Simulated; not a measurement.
# Sr2, a composed functional: a self-consistent calculation at fixed positions

Program: an electronic-structure code (development build), plane waves with its own PAW datasets. The system is an isolated atom, molecule or cluster in a periodic box.

## Input

Lengths are in Å, energies in eV and positions fractional. Keys for the starting density, mixing and convergence are left out.

```yaml
crystal:
  lattice:
    - [11.678625, 0.0, 0.0]
    - [0.0, 9.943524, 0.0]
    - [0.0, 0.0, 8.4619]
  atoms:
    - { symbol: Sr, position: [0.644902979, 0.590702338, 0.528830483], spin: 0.5 }
    - { symbol: Sr, position: [0.355097021, 0.409297662, 0.471169517], spin: 0.5 }
kpoints:
  mp_grid: { grid: [1, 1, 1], shift: [0, 0, 0] }
magnetization:
  spin_polarized: true
scf:
  occupations: { method: gaussian, width: 0.0726 }
hamiltonian:
  pseudopotentials: { kind: paw }
  xc:
    exchange: pbe
    correlation: pbe
    exx: { coeff: 0.363, omega: 0.288 }
basis:
  ecutwfc: 420
total_charge: 1
```

## Result

- Free energy: -7090.9833 eV per cell, -3545.4916 eV per atom (its zero depends on the PAW datasets)
- Valence electrons: 19
- k-points at the start of the run: 1
- Spin: collinear
- Total spin moment of the cell: about 1.0 μB

Electrons near each atom are the smooth valence density's integral over a sphere (radii in Å: Sr 1.40). The spheres may overlap, only waves up to 11 Å⁻¹ are summed, and the values aren't ionic charges. The spin moments are the program's own, from other spheres that don't overlap.

| Atom | Electrons | Spin moment, μB |
|---|---|---|
| Sr 1 | 7.86 | 0.13 |
| Sr 2 | 7.86 | 0.13 |

Long-wave Fourier components of the smooth valence density, as its integral over the cell times exp(-iG·r), in electrons:

| h k l | d, Å | Re | Im |
|---|---|---|---|
| 1 0 0 | 11.679 | -11.1 | 0.00 |
| 0 1 0 | 9.944 | -14.7 | 0.00 |
| 0 0 1 | 8.462 | -16.5 | 0.00 |
| 1 1 0 | 7.571 | 1.82 | 0.00 |
| 1 -1 0 | 7.571 | 15.5 | 0.00 |
| 1 0 1 | 6.852 | 7.50 | 0.00 |
| 1 0 -1 | 6.852 | 11.9 | 0.00 |
| 0 1 1 | 6.444 | 11.5 | 0.00 |
| 0 1 -1 | 6.444 | 14.4 | 0.00 |
| 2 0 0 | 5.839 | -3.35 | 0.00 |
| 1 1 1 | 5.642 | 1.01 | 0.00 |
| 1 1 -1 | 5.642 | -4.17 | 0.00 |
| 1 -1 1 | 5.642 | -12.9 | 0.00 |
| 1 -1 -1 | 5.642 | -14.6 | 0.00 |

This state isn't known to be the ground state.
